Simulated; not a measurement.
# Cl8SbI3, r2SCAN with spin-orbit coupling: a self-consistent calculation at fixed positions

Program: an electronic-structure code (development build), plane waves with its own PAW datasets. The cell is strained, with displaced atoms. It was generated, and needn't be a real material.

## Input

Lengths are in Å, energies in eV and positions fractional. Keys for the starting density, mixing and convergence are left out.

```yaml
crystal:
  lattice:
    - [6.977736, -0.110483, 0.114481]
    - [0.915433, 6.848509, 0.051327]
    - [1.080618, 0.100892, 7.566593]
  atoms:
    - { symbol: Cl, position: [0.540814, 0.260194, 0.943043] }
    - { symbol: Cl, position: [0.509638, 0.777652, 0.101689] }
    - { symbol: Cl, position: [0.849832, 0.248699, 0.479588] }
    - { symbol: Cl, position: [0.200724, 0.784077, 0.501614] }
    - { symbol: Cl, position: [0.702932, 0.692303, 0.419067] }
    - { symbol: Cl, position: [0.213228, 0.321122, 0.595498] }
    - { symbol: Sb, position: [0.998406, 0.48876, 0.48603] }
    - { symbol: I, position: [0.006932, 0.019545, 0.015177] }
    - { symbol: I, position: [0.658468, 0.24, 0.166651] }
    - { symbol: I, position: [0.355107, 0.769351, 0.803448] }
    - { symbol: Cl, position: [0.106847, 0.473453, 0.20775] }
    - { symbol: Cl, position: [0.920822, 0.541276, 0.801478] }
kpoints:
  mp_grid: { grid: [3, 3, 3], shift: [0.5, 0.0, 0.5] }
magnetization:
  noncollinear: true
  spin_orbit: true
scf:
  occupations: { method: gaussian, width: 0.0462 }
hamiltonian:
  pseudopotentials: { kind: paw_fr }
  xc: r2scan
basis:
  ecutwfc: 500
```

## Result

- Free energy: -37703.1052 eV per cell, -3141.9254 eV per atom (its zero depends on the PAW datasets)
- Energy extrapolated to zero smearing: -37703.1052 eV per cell
- Valence electrons: 122
- k-points at the start of the run: 14
- Spin: spinor wavefunctions, with every site's spin moment under 0.01 μB

Electrons near each atom are the smooth valence density's integral over a sphere (radii in Å: Cl 1.28, Sb 1.40, I 1.40). The spheres may overlap, only waves up to 11 Å⁻¹ are summed, and the values aren't ionic charges.

| Atom | Electrons |
|---|---|
| Cl 1 | 6.53 |
| Cl 2 | 6.09 |
| Cl 3 | 6.51 |
| Cl 4 | 6.16 |
| Cl 5 | 6.19 |
| Cl 6 | 6.52 |
| Sb 7 | 13.95 |
| I 8 | 14.99 |
| I 9 | 15.38 |
| I 10 | 14.86 |
| Cl 11 | 6.38 |
| Cl 12 | 6.26 |

Long-wave Fourier components of the smooth valence density, as its integral over the cell times exp(-iG·r), in electrons:

| h k l | d, Å | Re | Im |
|---|---|---|---|
| 0 0 1 | 7.547 | 6.19 | -3.31 |
| 0 1 0 | 6.861 | -10.1 | -2.01 |
| 1 0 0 | 6.849 | 14.1 | 0.32 |
| 1 0 1 | 5.512 | 4.47 | 3.00 |
| 1 1 0 | 5.144 | 12.9 | -8.66 |
| 0 1 1 | 5.131 | 8.81 | -4.38 |
| 0 1 -1 | 5.024 | 43.3 | -3.57 |
| 1 0 -1 | 4.723 | -34.6 | 4.29 |
| 1 -1 0 | 4.596 | -28.9 | 5.89 |
| 1 1 1 | 4.537 | 39.9 | 3.58 |
| 1 -1 1 | 4.091 | 9.88 | -4.86 |
| 1 1 -1 | 4.012 | 16.1 | 5.28 |
| 1 -1 -1 | 3.779 | 12.8 | -2.75 |
| 0 0 2 | 3.774 | 16.5 | -3.61 |

This state isn't known to be the ground state.
